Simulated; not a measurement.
# HoH2, a composed functional: a self-consistent calculation at fixed positions

Program: an electronic-structure code (development build), plane waves with its own PAW datasets. The cell is a slab in vacuum. It was generated, and needn't be a real material.

## Input

Lengths are in Å, energies in eV and positions fractional. Keys for the starting density, mixing and convergence are left out.

```yaml
crystal:
  lattice:
    - [3.798468, 0.0, 0.0]
    - [2.024026, 3.228413, 0.0]
    - [0.0, 0.0, 14.951257]
  atoms:
    - { symbol: Ho, position: [0.235497, 0.084992, 0.113151] }
    - { symbol: H, position: [0.518151, 0.426583, 0.164334] }
    - { symbol: H, position: [0.777436, 0.859048, 0.066436] }
kpoints:
  mp_grid: { grid: [6, 6, 1], shift: [0.5, 0.0, 0.0] }
magnetization:
  spin_polarized: false
scf:
  occupations: { method: methfessel_paxton, width: 0.1736 }
hamiltonian:
  pseudopotentials: { kind: paw }
  xc: { exchange: r2scan, correlation: pbe }
basis:
  ecutwfc: 500
```

## Result

- Free energy: -11358.4391 eV per cell, -3786.1464 eV per atom (its zero depends on the PAW datasets)
- Energy extrapolated to zero smearing: -11358.4078 eV per cell
- Valence electrons: 23
- k-points at the start of the run: 18
- Spin: not polarised

Electrons near each atom are the smooth valence density's integral over a sphere (radii in Å: Ho 1.40, H 0.66). The spheres may overlap, only waves up to 11 Å⁻¹ are summed, and the values aren't ionic charges.

| Atom | Electrons |
|---|---|
| Ho 1 | 18.93 |
| H 2 | 0.67 |
| H 3 | 0.71 |

Long-wave Fourier components of the smooth valence density, as the integral over the cell of the density times exp(-iG·r), in electrons:

| h k l | d, Å | Re | Im |
|---|---|---|---|
| 0 0 1 | 14.951 | 17.0 | -14.6 |
| 0 0 2 | 7.476 | 3.04 | -20.6 |
| 0 0 3 | 4.984 | -9.97 | -15.7 |
| 0 0 4 | 3.738 | -15.5 | -4.73 |
| 1 1 0 | 3.329 | -5.91 | -12.0 |
| 1 1 1 | 3.249 | -12.6 | -5.48 |
| 1 1 -1 | 3.249 | 3.12 | -12.4 |
| 0 1 0 | 3.228 | 11.9 | -6.90 |
| 1 0 0 | 3.218 | 0.57 | -13.1 |
| 0 1 1 | 3.156 | 4.54 | -12.3 |
| 0 1 -1 | 3.156 | 14.0 | 2.43 |
| 1 0 1 | 3.146 | -7.97 | -9.82 |
| 1 0 -1 | 3.146 | 9.32 | -9.52 |
| 1 1 2 | 3.041 | -13.2 | 3.99 |

This state isn't known to be the ground state. Spin polarisation was switched off, and a magnetic state may lie much lower.
